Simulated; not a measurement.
# K2SnAg4S4AsO4, PBE: a self-consistent calculation at fixed positions

Program: an electronic-structure code (development build), plane waves with its own PAW datasets. The cell is a stack of two films. It was generated, and needn't be a real material.

## Input

Lengths are in Å, energies in eV and positions fractional. Keys for the starting density, mixing and convergence are left out.

```yaml
crystal:
  lattice:
    - [6.091196, -0.002807, -0.010775]
    - [-2.57585, 5.471131, 0.025987]
    - [-0.01946, 0.042713, 10.929359]
  atoms:
    - { symbol: K, position: [0.121534, 0.126471, 0.04508] }
    - { symbol: Sn, position: [0.408927, 0.854886, 0.338091] }
    - { symbol: Ag, position: [0.004146, 0.242214, 0.441105] }
    - { symbol: Ag, position: [0.787745, 0.460659, 0.213186] }
    - { symbol: S, position: [0.4254, 0.245625, 0.346681] }
    - { symbol: S, position: [0.799341, 0.90713, 0.31198] }
    - { symbol: S, position: [0.205434, 0.665129, 0.542743] }
    - { symbol: S, position: [0.194638, 0.65881, 0.124946] }
    - { symbol: Ag, position: [0.402225, 0.775743, 0.824621] }
    - { symbol: Ag, position: [0.713162, 0.471283, 0.64943] }
    - { symbol: As, position: [0.764162, 0.425856, 0.930973] }
    - { symbol: K, position: [0.062193, 0.138876, 0.740881] }
    - { symbol: O, position: [0.949542, 0.57191, 0.814515] }
    - { symbol: O, position: [0.524247, 0.021979, 0.670698] }
    - { symbol: O, position: [0.76437, 0.137846, 0.939054] }
    - { symbol: O, position: [0.447385, 0.407202, 0.901322] }
kpoints:
  mp_grid: { grid: [3, 4, 2], shift: [0.0, 0.0, 0.5] }
magnetization:
  spin_polarized: false
scf:
  occupations: { method: cold, width: 0.041 }
  lower_state_search: "off"
hamiltonian:
  pseudopotentials: { kind: paw }
  xc: pbe
basis:
  ecutwfc: 420
```

## Result

- Free energy: -50191.9992 eV per cell, -3137.0000 eV per atom (its zero depends on the PAW datasets)
- Energy extrapolated to zero smearing: -50192.0011 eV per cell
- Valence electrons: 171
- k-points at the start of the run: 12
- Spin: not polarised

Electrons near each atom are the smooth valence density's integral over a sphere (radii in Å: K 1.40, Sn 1.40, Ag 1.40, S 1.32, As 1.40, O 0.95). The spheres may overlap, only waves up to 11 Å⁻¹ are summed, and the values aren't ionic charges.

| Atom | Electrons |
|---|---|
| K 1 | 7.89 |
| Sn 2 | 12.35 |
| Ag 3 | 18.00 |
| Ag 4 | 17.96 |
| S 5 | 5.33 |
| S 6 | 5.40 |
| S 7 | 5.10 |
| S 8 | 5.19 |
| Ag 9 | 17.84 |
| Ag 10 | 17.80 |
| As 11 | 15.33 |
| K 12 | 7.82 |
| O 13 | 5.72 |
| O 14 | 5.35 |
| O 15 | 5.64 |
| O 16 | 5.53 |

Long-wave Fourier components of the smooth valence density, as its integral over the cell times exp(-iG·r), in electrons:

| h k l | d, Å | Re | Im |
|---|---|---|---|
| 0 0 1 | 10.929 | 1.28 | 11.4 |
| 1 0 0 | 5.510 | 1.60 | 20.8 |
| 0 1 0 | 5.470 | -24.9 | -14.5 |
| 0 0 2 | 5.465 | -17.2 | 25.6 |
| 1 -1 0 | 5.125 | -32.1 | -6.54 |
| 1 0 1 | 4.920 | -6.17 | -7.62 |
| 1 0 -1 | 4.920 | -3.94 | 17.5 |
| 0 1 1 | 4.907 | -14.7 | -1.92 |
| 0 1 -1 | 4.876 | -3.12 | 10.7 |
| 1 -1 -1 | 4.653 | -3.59 | -10.8 |
| 1 -1 1 | 4.628 | -0.64 | -14.8 |
| 0 1 2 | 3.881 | 2.44 | -10.1 |
| 1 0 2 | 3.880 | 29.5 | -15.6 |
| 1 0 -2 | 3.880 | 5.75 | 1.02 |

This state isn't known to be the ground state.
